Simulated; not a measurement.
# Br2Mo2O6, a composed functional: a self-consistent calculation at fixed positions

Program: an electronic-structure code (development build), plane waves with its own PAW datasets. The cell is a known structure type with other elements put in, then strained and with its atoms displaced. It was generated, and needn't be a real material.

## Input

Lengths are in Å, energies in eV and positions fractional. Keys for the starting density, mixing and convergence are left out.

```yaml
crystal:
  lattice:
    - [5.758875, 0.006867, -0.004431]
    - [-2.87349, 4.979159, 0.004155]
    - [-0.008071, -3.319649, 5.297452]
  atoms:
    - { symbol: Br, position: [0.324307, 0.654942, 0.057156] }
    - { symbol: Br, position: [0.644907, 0.206614, 0.875217] }
    - { symbol: Mo, position: [0.127002, 0.272605, 0.444828] }
    - { symbol: Mo, position: [0.888153, 0.751718, 0.571793] }
    - { symbol: O, position: [0.566022, 0.539411, 0.724594] }
    - { symbol: O, position: [0.203216, 0.764064, 0.708251] }
    - { symbol: O, position: [0.954093, 0.144265, 0.689104] }
    - { symbol: O, position: [0.432143, 0.505336, 0.250385] }
    - { symbol: O, position: [0.714985, 0.17242, 0.269065] }
    - { symbol: O, position: [0.073962, 0.872351, 0.325435] }
kpoints:
  mp_grid: { grid: [4, 4, 4], shift: [0.0, 0.5, 0.0] }
magnetization:
  spin_polarized: false
scf:
  occupations: { method: fermi_dirac }
  lower_state_search: "off"
hamiltonian:
  pseudopotentials: { kind: paw }
  xc: { exchange: r2scan, correlation: pbesol }
basis:
  ecutwfc: 500
```

## Result

- Free energy: -18954.1224 eV per cell, -1895.4122 eV per atom (its zero depends on the PAW datasets)
- Energy extrapolated to zero smearing: -18953.9950 eV per cell
- Valence electrons: 78
- k-points at the start of the run: 32
- Spin: not polarised

Electrons near each atom are the smooth valence density's integral over a sphere (radii in Å: Br 1.40, Mo 1.40, O 0.95). The spheres may overlap, only waves up to 11 Å⁻¹ are summed, and the values aren't ionic charges.

| Atom | Electrons |
|---|---|
| Br 1 | 5.94 |
| Br 2 | 5.94 |
| Mo 3 | 12.40 |
| Mo 4 | 12.74 |
| O 5 | 5.49 |
| O 6 | 5.60 |
| O 7 | 5.76 |
| O 8 | 5.48 |
| O 9 | 5.42 |
| O 10 | 5.67 |

Long-wave Fourier components of the smooth valence density, as its integral over the cell times exp(-iG·r), in electrons:

| h k l | d, Å | Re | Im |
|---|---|---|---|
| 0 0 1 | 5.299 | -19.3 | 2.91 |
| 1 0 0 | 4.761 | 10.5 | -1.84 |
| 1 -1 0 | 4.755 | 9.88 | 3.40 |
| 0 1 -1 | 4.753 | 4.16 | -0.77 |
| 1 0 -1 | 4.229 | -13.6 | -1.96 |
| 0 1 0 | 4.223 | -3.05 | 1.01 |
| 1 -1 1 | 4.217 | -10.7 | 2.47 |
| 1 -1 -1 | 3.109 | -16.7 | 1.63 |
| 1 0 1 | 3.107 | -20.7 | 3.29 |
| 0 1 -2 | 3.106 | -13.4 | -3.32 |
| 1 1 -1 | 2.880 | 3.16 | 0.94 |
| 2 -1 0 | 2.879 | 9.41 | -3.34 |
| 1 -2 1 | 2.874 | 6.24 | -1.70 |
| 1 0 -2 | 2.683 | 4.74 | -1.37 |

This state isn't known to be the ground state.
